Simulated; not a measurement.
# PbTe, a composed functional: a self-consistent calculation at fixed positions

Program: an electronic-structure code (development build), plane waves with its own PAW datasets. The cell matches entry 7222867 of the Crystallography Open Database, at 1.153 times its volume per atom.

## Input

Lengths are in Å, energies in eV and positions fractional. Keys for the starting density, mixing and convergence are left out.

```yaml
crystal:
  lattice:
    - [0.0, 3.22859, 3.22859]
    - [3.22859, 0.0, 3.22859]
    - [3.22859, 3.22859, 0.0]
  atoms:
    - { symbol: Pb, position: [0.0, 0.0, 0.0] }
    - { symbol: Te, position: [0.5, 0.5, 0.5] }
kpoints:
  mp_grid: { grid: [5, 5, 5], shift: [0.0, 0.0, 0.0] }
magnetization:
  spin_polarized: false
scf:
  occupations: { method: fermi_dirac }
  lower_state_search: "off"
hamiltonian:
  pseudopotentials: { kind: paw }
  xc: { exchange: { rpw86: 0.43, b88: 0.57 }, correlation: lyp }
basis:
  ecutwfc: 420
```

## Result

- Free energy: -18963.0297 eV per cell, -9481.5148 eV per atom (its zero depends on the PAW datasets)
- Energy extrapolated to zero smearing: -18963.0294 eV per cell
- Valence electrons: 30
- k-points at the start of the run: 10
- Spin: not polarised

Electrons near each atom are the smooth valence density's integral over a sphere (radii in Å: Pb 1.40, Te 1.40). The spheres may overlap, only waves up to 11 Å⁻¹ are summed, and the values aren't ionic charges.

| Atom | Electrons |
|---|---|
| Pb 1 | 11.91 |
| Te 2 | 14.17 |

Long-wave Fourier components of the smooth valence density, as its integral over the cell times exp(-iG·r), in electrons:

| h k l | d, Å | Re | Im |
|---|---|---|---|
| 0 1 0 | 3.728 | -2.12 | 0.00 |
| 1 0 0 | 3.728 | -2.12 | 0.00 |
| 0 0 1 | 3.728 | -2.12 | 0.00 |
| 1 1 1 | 3.728 | -2.12 | 0.00 |
| 0 1 1 | 3.229 | 18.0 | 0.00 |
| 1 0 1 | 3.229 | 18.0 | 0.00 |
| 1 1 0 | 3.229 | 18.0 | 0.00 |
| 1 -1 0 | 2.283 | 12.4 | 0.00 |
| 0 1 -1 | 2.283 | 12.4 | 0.00 |
| 1 0 -1 | 2.283 | 12.4 | 0.00 |
| 1 2 1 | 2.283 | 12.4 | 0.00 |
| 2 1 1 | 2.283 | 12.4 | 0.00 |
| 1 1 2 | 2.283 | 12.4 | 0.00 |
| 0 2 1 | 1.947 | -1.66 | 0.00 |

This state isn't known to be the ground state.
